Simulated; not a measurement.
# TlCs2F6Bi, PBE: a self-consistent calculation at fixed positions

Program: an electronic-structure code (development build), plane waves with its own PAW datasets. The cell matches entry 1525834 of the Crystallography Open Database, at 1.022 times its volume per atom.

## Input

Lengths are in Å, energies in eV and positions fractional. Keys for the starting density, mixing and convergence are left out.

```yaml
crystal:
  lattice:
    - [0.0, 4.898905, 4.898905]
    - [4.898905, 0.0, 4.898905]
    - [4.898905, 4.898905, 0.0]
  atoms:
    - { symbol: Tl, position: [0.5, 0.5, 0.5] }
    - { symbol: Cs, position: [0.25, 0.25, 0.25] }
    - { symbol: Cs, position: [0.75, 0.75, 0.75] }
    - { symbol: F, position: [0.77, 0.23, 0.23] }
    - { symbol: F, position: [0.23, 0.77, 0.23] }
    - { symbol: F, position: [0.23, 0.77, 0.77] }
    - { symbol: F, position: [0.77, 0.23, 0.77] }
    - { symbol: F, position: [0.23, 0.23, 0.77] }
    - { symbol: F, position: [0.77, 0.77, 0.23] }
    - { symbol: Bi, position: [0.0, 0.0, 0.0] }
kpoints:
  mp_grid: { grid: [3, 3, 3], shift: [0.0, 0.0, 0.0] }
magnetization:
  spin_polarized: false
scf:
  occupations: { method: gaussian, width: 0.1846 }
  lower_state_search: "off"
hamiltonian:
  pseudopotentials: { kind: paw }
  xc: pbe
basis:
  ecutwfc: 420
```

## Result

- Free energy: -40040.1624 eV per cell, -4004.0162 eV per atom (its zero depends on the PAW datasets)
- Energy extrapolated to zero smearing: -40040.1624 eV per cell
- Valence electrons: 88
- k-points at the start of the run: 4
- Spin: not polarised

Electrons near each atom are the smooth valence density's integral over a sphere (radii in Å: Tl 1.40, Cs 1.40, F 0.96, Bi 1.40). The spheres may overlap, only waves up to 11 Å⁻¹ are summed, and the values aren't ionic charges.

| Atom | Electrons |
|---|---|
| Tl 1 | 11.16 |
| Cs 2 | 6.67 |
| Cs 3 | 6.67 |
| F 4 | 6.67 |
| F 5 | 6.67 |
| F 6 | 6.67 |
| F 7 | 6.67 |
| F 8 | 6.67 |
| F 9 | 6.67 |
| Bi 10 | 12.66 |

Long-wave Fourier components of the smooth valence density, as its integral over the cell times exp(-iG·r), in electrons:

| h k l | d, Å | Re | Im |
|---|---|---|---|
| 0 0 1 | 5.657 | 6.35 | 0.00 |
| 0 1 0 | 5.657 | 6.35 | 0.00 |
| 1 0 0 | 5.657 | 6.35 | 0.00 |
| 1 1 1 | 5.657 | 6.35 | 0.00 |
| 0 1 1 | 4.899 | 23.2 | 0.00 |
| 1 0 1 | 4.899 | 23.2 | 0.00 |
| 1 1 0 | 4.899 | 23.2 | 0.00 |
| 0 1 -1 | 3.464 | 13.5 | 0.00 |
| 1 0 -1 | 3.464 | 13.5 | 0.00 |
| 1 1 2 | 3.464 | 13.5 | 0.00 |
| 1 2 1 | 3.464 | 13.5 | 0.00 |
| 1 -1 0 | 3.464 | 13.5 | 0.00 |
| 2 1 1 | 3.464 | 13.5 | 0.00 |
| 0 1 2 | 2.954 | -0.41 | 0.00 |

This state isn't known to be the ground state.
